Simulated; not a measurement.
# Cu2S2, PBE: a self-consistent calculation at fixed positions

Program: an electronic-structure code (development build), plane waves with its own PAW datasets. The cell is a known structure type with other elements put in, at an estimated volume. It was generated, and needn't be a real material.

## Input

Lengths are in Å, energies in eV and positions fractional. Keys for the starting density, mixing and convergence are left out.

```yaml
crystal:
  lattice:
    - [5.02068113, 2.51034056, 2.51034056]
    - [2.51034056, 5.02068113, 2.51034056]
    - [2.51034056, 2.51034056, 5.02068113]
  atoms:
    - { symbol: Cu, position: [0.0, 0.0, 0.0], spin: 1.0 }
    - { symbol: Cu, position: [0.5, 0.5, 0.5], spin: 1.0 }
    - { symbol: S, position: [0.25, 0.25, 0.25] }
    - { symbol: S, position: [0.75, 0.75, 0.75] }
kpoints:
  mp_grid: { grid: [6, 6, 6], shift: [0.0, 0.0, 0.0] }
magnetization:
  spin_polarized: true
scf:
  occupations: { method: fermi_dirac, width: 0.0191 }
hamiltonian:
  pseudopotentials: { kind: paw }
  xc: pbe
basis:
  ecutwfc: 420
```

## Result

- Free energy: -15054.6420 eV per cell, -3763.6605 eV per atom (its zero depends on the PAW datasets)
- Energy extrapolated to zero smearing: -15054.6396 eV per cell
- Valence electrons: 50
- k-points at the start of the run: 32
- Spin: collinear, with every site's spin moment under 0.01 μB

Electrons near each atom are the smooth valence density's integral over a sphere (radii in Å: Cu 1.40, S 1.32). The spheres may overlap, only waves up to 11 Å⁻¹ are summed, and the values aren't ionic charges.

| Atom | Electrons |
|---|---|
| Cu 1 | 18.42 |
| Cu 2 | 18.42 |
| S 3 | 5.30 |
| S 4 | 5.30 |

Long-wave Fourier components of the smooth valence density, as its integral over the cell times exp(-iG·r), in electrons:

| h k l | d, Å | Re | Im |
|---|---|---|---|
| 0 1 1 | 2.899 | 23.7 | 0.00 |
| 1 0 1 | 2.899 | 23.7 | 0.00 |
| 1 1 0 | 2.899 | 23.7 | 0.00 |
| 2 2 2 | 2.899 | 23.7 | 0.00 |
| 1 1 2 | 2.510 | 30.0 | 0.00 |
| 1 2 1 | 2.510 | 30.0 | 0.00 |
| 2 1 1 | 2.510 | 30.0 | 0.00 |
| 0 1 -1 | 1.775 | 21.3 | 0.00 |
| 1 0 -1 | 1.775 | 21.3 | 0.00 |
| 1 -1 0 | 1.775 | 21.3 | 0.00 |
| 2 3 3 | 1.775 | 21.3 | 0.00 |
| 3 2 3 | 1.775 | 21.3 | 0.00 |
| 3 3 2 | 1.775 | 21.3 | 0.00 |
| 0 0 2 | 1.514 | 17.5 | 0.00 |

This state isn't known to be the ground state.
